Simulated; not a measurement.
# Rb2F2O4S2MgZnAg2, r2SCAN: a self-consistent calculation at fixed positions

Program: an electronic-structure code (development build), plane waves with its own PAW datasets. The cell is a stack of two films. It was generated, and needn't be a real material.

## Input

Lengths are in Å, energies in eV and positions fractional. Keys for the starting density, mixing and convergence are left out.

```yaml
crystal:
  lattice:
    - [4.754995, 0.003003, 0.129472]
    - [-0.003935, -6.369048, -0.111611]
    - [0.265408, 0.174623, 9.958589]
  atoms:
    - { symbol: Rb, position: [0.654743, 0.714845, 0.548653] }
    - { symbol: Rb, position: [0.591921, 0.222109, 0.151825] }
    - { symbol: F, position: [0.445698, 0.722633, 0.261103] }
    - { symbol: F, position: [0.80624, 0.22325, 0.432237] }
    - { symbol: O, position: [0.09135, 0.516762, 0.136767] }
    - { symbol: O, position: [0.159661, 0.013003, 0.558081] }
    - { symbol: O, position: [0.175146, 0.425004, 0.55952] }
    - { symbol: O, position: [0.088419, 0.927825, 0.1367] }
    - { symbol: S, position: [0.118408, 0.71965, 0.229493] }
    - { symbol: S, position: [0.125463, 0.216331, 0.465299] }
    - { symbol: Mg, position: [0.793978, 0.147241, 0.833504] }
    - { symbol: Zn, position: [0.801939, 0.646792, 0.836171] }
    - { symbol: Ag, position: [0.295817, 0.391014, 0.830846] }
    - { symbol: Ag, position: [0.300226, 0.894514, 0.829093] }
kpoints:
  mp_grid: { grid: [4, 3, 2], shift: [0.0, 0.0, 0.0] }
magnetization:
  spin_polarized: false
scf:
  occupations: { method: fermi_dirac }
  lower_state_search: "off"
hamiltonian:
  pseudopotentials: { kind: paw }
  xc: r2scan
basis:
  ecutwfc: 500
```

## Result

- Free energy: -32719.1383 eV per cell, -2337.0813 eV per atom (its zero depends on the PAW datasets)
- Energy extrapolated to zero smearing: -32719.1000 eV per cell
- Valence electrons: 128
- k-points at the start of the run: 14
- Spin: not polarised

Electrons near each atom are the smooth valence density's integral over a sphere (radii in Å: Rb 1.40, F 0.96, O 0.95, S 1.32, Mg 1.40, Zn 1.40, Ag 1.40). The spheres may overlap, only waves up to 11 Å⁻¹ are summed, and the values aren't ionic charges.

| Atom | Electrons |
|---|---|
| Rb 1 | 7.47 |
| Rb 2 | 7.45 |
| F 3 | 6.82 |
| F 4 | 6.84 |
| O 5 | 5.76 |
| O 6 | 5.69 |
| O 7 | 5.71 |
| O 8 | 5.67 |
| S 9 | 7.19 |
| S 10 | 7.21 |
| Mg 11 | 8.81 |
| Zn 12 | 11.00 |
| Ag 13 | 17.95 |
| Ag 14 | 17.96 |

Long-wave Fourier components of the smooth valence density, as its integral over the cell times exp(-iG·r), in electrons:

| h k l | d, Å | Re | Im |
|---|---|---|---|
| 0 0 1 | 9.943 | 10.7 | 25.1 |
| 0 1 0 | 6.366 | -1.15 | 1.32 |
| 0 1 -1 | 5.449 | -3.33 | 5.54 |
| 0 1 1 | 5.278 | 0.55 | 4.96 |
| 0 0 2 | 4.972 | -19.3 | 22.3 |
| 1 0 0 | 4.750 | 3.79 | -21.4 |
| 1 0 1 | 4.379 | 4.40 | -10.1 |
| 1 0 -1 | 4.199 | -12.5 | -2.48 |
| 0 1 -2 | 3.987 | -1.64 | -12.7 |
| 0 1 2 | 3.853 | 5.84 | -12.3 |
| 1 1 0 | 3.807 | 3.86 | -4.43 |
| 1 -1 0 | 3.807 | -2.72 | 3.93 |
| 1 -1 1 | 3.634 | -6.94 | 0.18 |
| 1 1 1 | 3.582 | 6.13 | 0.80 |

This state isn't known to be the ground state.
